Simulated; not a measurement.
# Ge2P2Ca, HSE06: a self-consistent calculation at fixed positions

Program: an electronic-structure code (development build), plane waves with its own PAW datasets. The cell is a known structure type with other elements put in, then strained and with its atoms displaced. It was generated, and needn't be a real material.

## Input

Lengths are in Å, energies in eV and positions fractional. Keys for the starting density, mixing and convergence are left out.

```yaml
crystal:
  lattice:
    - [2.032252, 3.576181, 0.020672]
    - [-1.999031, 3.557001, 0.021521]
    - [-0.001438, 0.041239, 6.945936]
  atoms:
    - { symbol: Ge, position: [0.324474, 0.361141, 0.634436] }
    - { symbol: Ge, position: [0.661455, 0.669233, 0.377459] }
    - { symbol: P, position: [0.318558, 0.347239, 0.249074] }
    - { symbol: P, position: [0.674379, 0.682186, 0.711276] }
    - { symbol: Ca, position: [0.029473, 0.978094, 0.973611] }
kpoints:
  mp_grid: { grid: [3, 3, 2], shift: [0, 0, 0] }
magnetization:
  spin_polarized: false
scf:
  occupations: { method: gaussian, width: 0.0638 }
hamiltonian:
  pseudopotentials: { kind: paw }
  xc: hse06
basis:
  ecutwfc: 420
```

## Result

The hybrid ran on the mesh above. Its free energy and density were then corrected to a 5×5×3 mesh, by adding the change that a PBE run showed between the two meshes.

- Free energy: -11921.2496 eV per cell, -2384.2499 eV per atom (its zero depends on the PAW datasets)
- Valence electrons: 48
- k-points at the start of the run: 10
- Spin: not polarised

Electrons near each atom are the smooth valence density's integral over a sphere (radii in Å: Ge 1.40, P 1.39, Ca 1.40). The spheres may overlap, only waves up to 11 Å⁻¹ are summed, and the values aren't ionic charges.

| Atom | Electrons |
|---|---|
| Ge 1 | 13.09 |
| Ge 2 | 13.00 |
| P 3 | 4.58 |
| P 4 | 4.79 |
| Ca 5 | 8.45 |

Long-wave Fourier components of the smooth valence density, as its integral over the cell times exp(-iG·r), in electrons:

| h k l | d, Å | Re | Im |
|---|---|---|---|
| 0 0 1 | 6.946 | -10.1 | 1.97 |
| 1 1 0 | 3.566 | -5.68 | 0.44 |
| 1 0 0 | 3.524 | -6.16 | -1.74 |
| 0 1 0 | 3.495 | -7.94 | 2.16 |
| 0 0 2 | 3.473 | 0.53 | 0.99 |
| 1 1 1 | 3.188 | 2.49 | 1.50 |
| 1 1 -1 | 3.157 | 21.6 | -0.87 |
| 1 0 1 | 3.149 | 21.7 | -0.53 |
| 1 0 -1 | 3.136 | 3.36 | -2.84 |
| 0 1 1 | 3.130 | 21.7 | -0.98 |
| 0 1 -1 | 3.115 | 5.21 | -0.70 |
| 1 1 2 | 2.503 | 20.9 | -0.51 |
| 1 0 2 | 2.480 | -8.66 | 1.43 |
| 1 1 -2 | 2.473 | -9.25 | -2.52 |

This state isn't known to be the ground state.
